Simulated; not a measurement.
# Hg4Au2Cl2, PBE: a self-consistent calculation at fixed positions

Program: an electronic-structure code (development build), plane waves with its own PAW datasets. The cell is a known structure type with other elements put in, at an estimated volume. It was generated, and needn't be a real material.

## Input

Lengths are in Å, energies in eV and positions fractional. Keys for the starting density, mixing and convergence are left out.

```yaml
crystal:
  lattice:
    - [3.859369, 0.0, 0.0]
    - [1.929685, -5.69641, 0.0]
    - [0.0, 0.0, -8.42245]
  atoms:
    - { symbol: Hg, position: [0.61077, 0.77846, 0.94839] }
    - { symbol: Hg, position: [0.38923, 0.22154, 0.44839] }
    - { symbol: Hg, position: [0.38923, 0.22154, 0.05161] }
    - { symbol: Hg, position: [0.61077, 0.77846, 0.55161] }
    - { symbol: Au, position: [0.08659, 0.82682, 0.75] }
    - { symbol: Au, position: [0.91341, 0.17318, 0.25] }
    - { symbol: Cl, position: [0.8391, 0.3218, 0.75] }
    - { symbol: Cl, position: [0.1609, 0.6782, 0.25] }
kpoints:
  mp_grid: { grid: [5, 3, 2], shift: [0.0, 0.5, 0.5] }
magnetization:
  spin_polarized: false
scf:
  occupations: { method: fermi_dirac }
  lower_state_search: "off"
hamiltonian:
  pseudopotentials: { kind: paw }
  xc: pbe
basis:
  ecutwfc: 420
```

## Result

- Free energy: -83709.8381 eV per cell, -10463.7298 eV per atom (its zero depends on the PAW datasets)
- Energy extrapolated to zero smearing: -83709.8175 eV per cell
- Valence electrons: 132
- k-points at the start of the run: 8
- Spin: not polarised

Electrons near each atom are the smooth valence density's integral over a sphere (radii in Å: Hg 1.40, Au 1.40, Cl 1.28). The spheres may overlap, only waves up to 11 Å⁻¹ are summed, and the values aren't ionic charges.

| Atom | Electrons |
|---|---|
| Hg 1 | 18.68 |
| Hg 2 | 18.68 |
| Hg 3 | 18.68 |
| Hg 4 | 18.68 |
| Au 5 | 18.03 |
| Au 6 | 18.03 |
| Cl 7 | 6.13 |
| Cl 8 | 6.13 |

Long-wave Fourier components of the smooth valence density, as its integral over the cell times exp(-iG·r), in electrons:

| h k l | d, Å | Re | Im |
|---|---|---|---|
| 0 1 0 | 5.696 | 22.5 | 0.00 |
| 0 1 1 | 4.718 | -38.1 | 0.00 |
| 0 1 -1 | 4.718 | 38.1 | 0.00 |
| 0 0 2 | 4.211 | 9.84 | 0.00 |
| 1 0 0 | 3.655 | -16.1 | 0.00 |
| 1 1 0 | 3.655 | -16.1 | 0.00 |
| 0 1 2 | 3.386 | -0.44 | 0.00 |
| 0 1 -2 | 3.386 | -0.44 | 0.00 |
| 1 0 1 | 3.353 | -4.65 | 0.00 |
| 1 0 -1 | 3.353 | 4.65 | 0.00 |
| 1 1 1 | 3.353 | 4.65 | 0.00 |
| 1 1 -1 | 3.353 | -4.65 | 0.00 |
| 0 2 0 | 2.848 | -61.5 | 0.00 |
| 1 0 2 | 2.760 | -50.1 | 0.00 |

This state isn't known to be the ground state.
